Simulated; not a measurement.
# O6Ti2Hg2H, PBE: a self-consistent calculation at fixed positions

Program: an electronic-structure code (development build), plane waves with its own PAW datasets. The cell is a crystal's, with a point defect. It was generated, and needn't be a real material.

## Input

Lengths are in Å, energies in eV and positions fractional. Keys for the starting density, mixing and convergence are left out.

```yaml
crystal:
  lattice:
    - [2.775368, 4.74069, -0.033552]
    - [-2.769537, 4.737324, -0.023012]
    - [-2.780368, 1.550447, 4.81316]
  atoms:
    - { symbol: O, position: [0.640299, 0.095247, 0.729291] }
    - { symbol: O, position: [0.262197, 0.916225, 0.717294] }
    - { symbol: O, position: [0.790669, 0.527558, 0.7158] }
    - { symbol: O, position: [0.719661, 0.034401, 0.284949] }
    - { symbol: O, position: [0.315022, 0.924879, 0.234114] }
    - { symbol: O, position: [0.16889, 0.500533, 0.294662] }
    - { symbol: Ti, position: [0.991879, 0.012158, 0.996902] }
    - { symbol: Ti, position: [0.513767, 0.01584, 0.49291] }
    - { symbol: Hg, position: [0.278138, 0.429703, 0.77386] }
    - { symbol: Hg, position: [0.789339, 0.394806, 0.287881] }
    - { symbol: H, position: [0.002732, 0.971456, 0.589442] }
kpoints:
  mp_grid: { grid: [4, 5, 4], shift: [0.0, 0.5, 0.0] }
magnetization:
  spin_polarized: false
scf:
  occupations: { method: fermi_dirac }
  lower_state_search: "off"
hamiltonian:
  pseudopotentials: { kind: paw }
  xc: pbe
basis:
  ecutwfc: 420
```

## Result

- Free energy: -36045.9031 eV per cell, -3276.9003 eV per atom (its zero depends on the PAW datasets)
- Energy extrapolated to zero smearing: -36045.8533 eV per cell
- Valence electrons: 101
- k-points at the start of the run: 42
- Spin: not polarised

Electrons near each atom are the smooth valence density's integral over a sphere (radii in Å: O 0.95, Ti 1.40, Hg 1.40, H 0.66). The spheres may overlap, only waves up to 11 Å⁻¹ are summed, and the values aren't ionic charges.

| Atom | Electrons |
|---|---|
| O 1 | 5.74 |
| O 2 | 5.60 |
| O 3 | 5.60 |
| O 4 | 5.79 |
| O 5 | 5.58 |
| O 6 | 5.59 |
| Ti 7 | 11.03 |
| Ti 8 | 12.65 |
| Hg 9 | 18.51 |
| Hg 10 | 18.53 |
| H 11 | 0.59 |

Long-wave Fourier components of the smooth valence density, as its integral over the cell times exp(-iG·r), in electrons:

| h k l | d, Å | Re | Im |
|---|---|---|---|
| 0 0 1 | 4.817 | -7.21 | 0.47 |
| 0 1 1 | 4.537 | -1.47 | -1.29 |
| 1 0 0 | 4.533 | -1.13 | 0.61 |
| 1 1 0 | 4.519 | 0.53 | 2.66 |
| 1 0 -1 | 4.008 | -6.01 | 0.22 |
| 0 1 0 | 3.994 | 0.31 | -15.2 |
| 1 1 1 | 3.942 | -4.20 | -5.39 |
| 1 1 -1 | 2.889 | 27.6 | 7.24 |
| 0 1 2 | 2.879 | 32.3 | -0.21 |
| 1 0 1 | 2.871 | 28.2 | -11.3 |
| 1 -1 -1 | 2.772 | 23.2 | -13.1 |
| 2 1 0 | 2.746 | 27.0 | -1.57 |
| 1 2 1 | 2.744 | 20.2 | 14.3 |
| 1 0 -2 | 2.485 | 3.52 | 0.51 |

This state isn't known to be the ground state.
